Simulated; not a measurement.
# WBr6Rb2, r2SCANh: a self-consistent calculation at fixed positions

Program: an electronic-structure code (development build), plane waves with its own PAW datasets. The cell is a known structure type with other elements put in, at an estimated volume. It was generated, and needn't be a real material.

## Input

Lengths are in Å, energies in eV and positions fractional. Keys for the starting density, mixing and convergence are left out.

```yaml
crystal:
  lattice:
    - [0.0, 5.365984, 5.365984]
    - [5.365984, 0.0, 5.365984]
    - [5.365984, 5.365984, 0.0]
  atoms:
    - { symbol: W, position: [0.0, 0.0, 0.0] }
    - { symbol: Br, position: [0.76322, 0.23678, 0.23678] }
    - { symbol: Br, position: [0.23678, 0.76322, 0.23678] }
    - { symbol: Br, position: [0.23678, 0.76322, 0.76322] }
    - { symbol: Br, position: [0.76322, 0.23678, 0.76322] }
    - { symbol: Br, position: [0.23678, 0.23678, 0.76322] }
    - { symbol: Br, position: [0.76322, 0.76322, 0.23678] }
    - { symbol: Rb, position: [0.25, 0.25, 0.25] }
    - { symbol: Rb, position: [0.75, 0.75, 0.75] }
kpoints:
  mp_grid: { grid: [2, 2, 2], shift: [0, 0, 0] }
magnetization:
  spin_polarized: false
scf:
  occupations: { method: fermi_dirac, width: 0.052 }
hamiltonian:
  pseudopotentials: { kind: paw }
  xc: r2scanh
total_charge: 2
basis:
  ecutwfc: 500
```

## Result

The hybrid ran on the mesh above. Its free energy and density were then corrected to a 3×3×3 mesh, by adding the change that an r2SCAN run showed between the two meshes.

- Free energy: -33725.0649 eV per cell, -3747.2294 eV per atom (its zero depends on the PAW datasets)
- Valence electrons: 72
- k-points at the start of the run: 3
- Spin: not polarised

Electrons near each atom are the smooth valence density's integral over a sphere (radii in Å: W 1.40, Br 1.40, Rb 1.40). The spheres may overlap, only waves up to 11 Å⁻¹ are summed, and the values aren't ionic charges.

| Atom | Electrons |
|---|---|
| W 1 | 11.87 |
| Br 2 | 6.01 |
| Br 3 | 6.01 |
| Br 4 | 6.01 |
| Br 5 | 6.01 |
| Br 6 | 6.01 |
| Br 7 | 6.01 |
| Rb 8 | 7.41 |
| Rb 9 | 7.41 |

Long-wave Fourier components of the smooth valence density, as its integral over the cell times exp(-iG·r), in electrons:

| h k l | d, Å | Re | Im |
|---|---|---|---|
| 0 0 1 | 6.196 | 14.4 | 0.00 |
| 0 1 0 | 6.196 | 14.4 | 0.00 |
| 1 0 0 | 6.196 | 14.4 | 0.00 |
| 1 1 1 | 6.196 | 14.4 | 0.00 |
| 0 1 1 | 5.366 | 8.08 | 0.00 |
| 1 0 1 | 5.366 | 8.08 | 0.00 |
| 1 1 0 | 5.366 | 8.08 | 0.00 |
| 1 2 1 | 3.794 | 11.6 | 0.00 |
| 2 1 1 | 3.794 | 11.6 | 0.00 |
| 0 1 -1 | 3.794 | 11.6 | 0.00 |
| 1 0 -1 | 3.794 | 11.6 | 0.00 |
| 1 1 2 | 3.794 | 11.6 | 0.00 |
| 1 -1 0 | 3.794 | 11.6 | 0.00 |
| 0 1 2 | 3.236 | 7.04 | 0.00 |

This state isn't known to be the ground state.
